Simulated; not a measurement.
# Cm2O4, r2SCAN +U: a self-consistent calculation at fixed positions

Program: an electronic-structure code (development build), plane waves with its own PAW datasets. The cell is a known structure type with other elements put in, at an estimated volume. It was generated, and needn't be a real material.

## Input

Lengths are in Å, energies in eV and positions fractional. Keys for the starting density, mixing and convergence are left out.

```yaml
crystal:
  lattice:
    - [2.66561883, 2.66561883, 0.0]
    - [-2.66561883, 2.66561883, 0.0]
    - [0.0, 0.0, 5.33123766]
  atoms:
    - { symbol: Cm, position: [0.0, 0.0, 0.0], spin: 6.0 }
    - { symbol: Cm, position: [0.5, 0.5, 0.5], spin: 6.0 }
    - { symbol: O, position: [0.5, 0.0, 0.25] }
    - { symbol: O, position: [0.0, 0.5, 0.75] }
    - { symbol: O, position: [0.5, 0.0, 0.75] }
    - { symbol: O, position: [0.0, 0.5, 0.25] }
kpoints:
  mp_grid: { grid: [5, 5, 4], shift: [0.5, 0.5, 0.0] }
magnetization:
  spin_polarized: true
scf:
  occupations: { method: fermi_dirac, width: 0.0116 }
hamiltonian:
  pseudopotentials: { kind: paw }
  xc: r2scan
  hubbard:
    projectors: all-electron-ortho-atomic
    sites: [{ species: Cm, l: f, u_eff: 5.54 }]
basis:
  ecutwfc: 500
```

## Result

- Free energy: -34678.0436 eV per cell, -5779.6739 eV per atom (its zero depends on the PAW datasets)
- Energy extrapolated to zero smearing: -34678.0427 eV per cell
- Valence electrons: 60
- k-points at the start of the run: 18
- Spin: collinear
- Total spin moment of the cell: about 12.0 μB

Electrons near each atom are the smooth valence density's integral over a sphere (radii in Å: Cm 1.40, O 0.95). The spheres may overlap, only waves up to 11 Å⁻¹ are summed, and the values aren't ionic charges. The spin moments are the program's own, from other spheres that don't overlap.

| Atom | Electrons | Spin moment, μB |
|---|---|---|
| Cm 1 | 15.55 | 6.21 |
| Cm 2 | 15.55 | 6.21 |
| O 3 | 5.73 | -0.39 |
| O 4 | 5.73 | -0.39 |
| O 5 | 5.73 | -0.39 |
| O 6 | 5.73 | -0.39 |

Long-wave Fourier components of the smooth valence density, as its integral over the cell times exp(-iG·r), in electrons:

| h k l | d, Å | Re | Im |
|---|---|---|---|
| 0 1 1 | 3.078 | 19.7 | 0.00 |
| 0 1 -1 | 3.078 | 19.7 | 0.00 |
| 1 0 1 | 3.078 | 19.7 | 0.00 |
| 1 0 -1 | 3.078 | 19.7 | 0.00 |
| 1 1 0 | 2.666 | 0.10 | 0.00 |
| 0 0 2 | 2.666 | 0.10 | 0.00 |
| 1 -1 0 | 2.666 | 0.10 | 0.00 |
| 0 2 0 | 1.885 | 20.8 | 0.00 |
| 1 1 2 | 1.885 | 20.8 | 0.00 |
| 1 1 -2 | 1.885 | 20.8 | 0.00 |
| 1 -1 2 | 1.885 | 20.8 | 0.00 |
| 1 -1 -2 | 1.885 | 20.8 | 0.00 |
| 2 0 0 | 1.885 | 20.8 | 0.00 |
| 0 1 3 | 1.607 | 6.61 | 0.00 |

This state isn't known to be the ground state. An open f shell has many self-consistent states, and a run often ends in a higher one.
